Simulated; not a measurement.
# K2La2Ti2O7, r2SCAN: a self-consistent calculation at fixed positions

Program: an electronic-structure code (development build), plane waves with its own PAW datasets. The cell is a crystal's, with a point defect. It was generated, and needn't be a real material.

## Input

Lengths are in Å, energies in eV and positions fractional. Keys for the starting density, mixing and convergence are left out.

```yaml
crystal:
  lattice:
    - [3.864015, 0.019524, -0.005894]
    - [0.019524, 3.847177, 0.022793]
    - [-0.020666, 0.079919, 13.691454]
  atoms:
    - { symbol: K, position: [0.248366, 0.235165, 0.595114] }
    - { symbol: K, position: [0.739251, 0.762559, 0.403184] }
    - { symbol: La, position: [0.252242, 0.255988, 0.895124] }
    - { symbol: La, position: [0.749092, 0.740706, 0.100713] }
    - { symbol: Ti, position: [0.757318, 0.740715, 0.737918], spin: 1.0 }
    - { symbol: Ti, position: [0.250363, 0.257895, 0.25228], spin: -1.0 }
    - { symbol: O, position: [0.749714, 0.258501, 0.773692] }
    - { symbol: O, position: [0.246792, 0.728837, 0.221793] }
    - { symbol: O, position: [0.765988, 0.256797, 0.230444] }
    - { symbol: O, position: [0.251262, 0.254012, 0.384797] }
    - { symbol: O, position: [0.734057, 0.781809, 0.603633] }
    - { symbol: O, position: [0.254795, 0.25093, 0.076708] }
    - { symbol: O, position: [0.742462, 0.741227, 0.932131] }
kpoints:
  mp_grid: { grid: [5, 5, 2], shift: [0.5, 0.5, 0.5] }
magnetization:
  spin_polarized: true
scf:
  occupations: { method: fermi_dirac }
hamiltonian:
  pseudopotentials: { kind: paw }
  xc: r2scan
total_charge: 1
basis:
  ecutwfc: 500
```

## Result

- Free energy: -24632.4612 eV per cell, -1894.8047 eV per atom (its zero depends on the PAW datasets)
- Energy extrapolated to zero smearing: -24632.4130 eV per cell
- Valence electrons: 105
- k-points at the start of the run: 25
- Spin: collinear
- Total spin moment of the cell: about 0.7 μB

Electrons near each atom are the smooth valence density's integral over a sphere (radii in Å: K 1.40, La 1.40, Ti 1.40, O 0.95). The spheres may overlap, only waves up to 11 Å⁻¹ are summed, and the values aren't ionic charges. The spin moments are the program's own, from other spheres that don't overlap.

| Atom | Electrons | Spin moment, μB |
|---|---|---|
| K 1 | 7.87 | 0.00 |
| K 2 | 7.86 | 0.00 |
| La 3 | 8.09 | 0.02 |
| La 4 | 8.15 | 0.00 |
| Ti 5 | 11.31 | 0.12 |
| Ti 6 | 12.03 | -0.02 |
| O 7 | 5.74 | -0.01 |
| O 8 | 5.77 | 0.01 |
| O 9 | 5.75 | 0.06 |
| O 10 | 5.62 | 0.15 |
| O 11 | 5.60 | -0.02 |
| O 12 | 5.61 | 0.02 |
| O 13 | 5.62 | 0.01 |

Long-wave Fourier components of the smooth valence density, as its integral over the cell times exp(-iG·r), in electrons:

| h k l | d, Å | Re | Im |
|---|---|---|---|
| 0 0 1 | 13.691 | 5.29 | -6.53 |
| 0 0 2 | 6.845 | -17.7 | -3.08 |
| 0 0 3 | 4.564 | 1.24 | 5.17 |
| 1 0 0 | 3.864 | -0.45 | 5.09 |
| 0 1 0 | 3.847 | -1.05 | -5.16 |
| 1 0 -1 | 3.722 | 19.4 | 0.35 |
| 1 0 1 | 3.716 | -18.7 | -0.28 |
| 0 1 1 | 3.715 | -11.5 | 0.33 |
| 0 1 -1 | 3.692 | 6.74 | -2.14 |
| 0 0 4 | 3.423 | -0.76 | 3.01 |
| 0 1 2 | 3.371 | 6.06 | 5.05 |
| 1 0 -2 | 3.369 | -1.48 | -3.17 |
| 1 0 2 | 3.360 | -1.34 | -3.73 |
| 0 1 -2 | 3.337 | -1.64 | 6.93 |

This state isn't known to be the ground state.
